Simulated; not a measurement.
# Be16B4, a composed functional: a self-consistent calculation at fixed positions

Program: an electronic-structure code (development build), plane waves with its own PAW datasets. The cell is disordered. It was generated, and needn't be a real material.

## Input

Lengths are in Å, energies in eV and positions fractional. Keys for the starting density, mixing and convergence are left out.

```yaml
crystal:
  lattice:
    - [5.744864, 0.112298, 0.372697]
    - [-1.010856, 5.541228, 1.064102]
    - [-0.425106, -0.291366, 5.234186]
  atoms:
    - { symbol: Be, position: [0.920872, 0.624213, 0.231959] }
    - { symbol: Be, position: [0.28743, 0.54881, 0.487735] }
    - { symbol: Be, position: [0.81842, 0.274744, 0.747481] }
    - { symbol: Be, position: [0.897996, 0.010607, 0.120534] }
    - { symbol: Be, position: [0.923016, 0.927582, 0.522138] }
    - { symbol: Be, position: [0.544354, 0.644381, 0.196953] }
    - { symbol: Be, position: [0.286967, 0.918422, 0.526478] }
    - { symbol: Be, position: [0.219289, 0.864026, 0.098582] }
    - { symbol: B, position: [0.063701, 0.65993, 0.735009] }
    - { symbol: B, position: [0.589587, 0.961232, 0.326447] }
    - { symbol: B, position: [0.261281, 0.129633, 0.798198] }
    - { symbol: B, position: [0.173824, 0.393788, 0.948901] }
    - { symbol: Be, position: [0.81618, 0.259416, 0.35012] }
    - { symbol: Be, position: [0.77585, 0.756433, 0.880944] }
    - { symbol: Be, position: [0.480371, 0.30051, 0.097086] }
    - { symbol: Be, position: [0.698317, 0.58348, 0.559217] }
    - { symbol: Be, position: [0.409286, 0.683163, 0.824013] }
    - { symbol: Be, position: [0.560196, 0.010264, 0.932889] }
    - { symbol: Be, position: [0.165577, 0.211054, 0.307218] }
    - { symbol: Be, position: [0.484345, 0.265274, 0.504347] }
kpoints:
  mp_grid: { grid: [3, 3, 4], shift: [0.0, 0.5, 0.0] }
magnetization:
  spin_polarized: false
scf:
  occupations: { method: methfessel_paxton, width: 0.0656 }
  lower_state_search: "off"
hamiltonian:
  pseudopotentials: { kind: paw }
  xc:
    exchange: { pbe: { weight: 1.0, kappa: 0.789, mu: 0.1495 } }
    correlation: pbe
basis:
  ecutwfc: 420
```

## Result

- Free energy: -2054.3335 eV per cell, -102.7167 eV per atom (its zero depends on the PAW datasets)
- Energy extrapolated to zero smearing: -2054.3336 eV per cell
- Valence electrons: 44
- k-points at the start of the run: 19
- Spin: not polarised

Electrons near each atom are the smooth valence density's integral over a sphere (radii in Å: Be 1.31, B 1.15). The spheres may overlap, only waves up to 11 Å⁻¹ are summed, and the values aren't ionic charges.

| Atom | Electrons |
|---|---|
| Be 1 | 2.11 |
| Be 2 | 2.17 |
| Be 3 | 1.93 |
| Be 4 | 2.39 |
| Be 5 | 2.38 |
| Be 6 | 2.44 |
| Be 7 | 2.61 |
| Be 8 | 2.19 |
| B 9 | 2.83 |
| B 10 | 2.79 |
| B 11 | 2.73 |
| B 12 | 2.77 |
| Be 13 | 2.41 |
| Be 14 | 2.46 |
| Be 15 | 2.25 |
| Be 16 | 2.34 |
| Be 17 | 2.53 |
| Be 18 | 2.58 |
| Be 19 | 2.44 |
| Be 20 | 2.53 |

Long-wave Fourier components of the smooth valence density, as its integral over the cell times exp(-iG·r), in electrons:

| h k l | d, Å | Re | Im |
|---|---|---|---|
| 1 0 0 | 5.697 | -0.79 | -2.13 |
| 0 1 0 | 5.612 | 1.62 | 0.62 |
| 0 0 1 | 5.204 | 0.26 | 0.56 |
| 1 -1 0 | 4.322 | 0.21 | 0.06 |
| 0 1 1 | 4.124 | -1.03 | -2.04 |
| 1 0 1 | 3.849 | 3.17 | 0.10 |
| 1 0 -1 | 3.835 | -2.36 | -3.23 |
| 1 1 0 | 3.738 | -2.80 | 1.48 |
| 0 1 -1 | 3.567 | 0.42 | 1.26 |
| 1 -1 -1 | 3.517 | -0.84 | 2.02 |
| 1 1 1 | 3.189 | -2.20 | -0.19 |
| 1 -1 1 | 3.160 | 2.50 | 0.97 |
| 1 1 -1 | 2.903 | -1.41 | 0.85 |
| 2 0 0 | 2.849 | -1.04 | -1.01 |

This state isn't known to be the ground state.
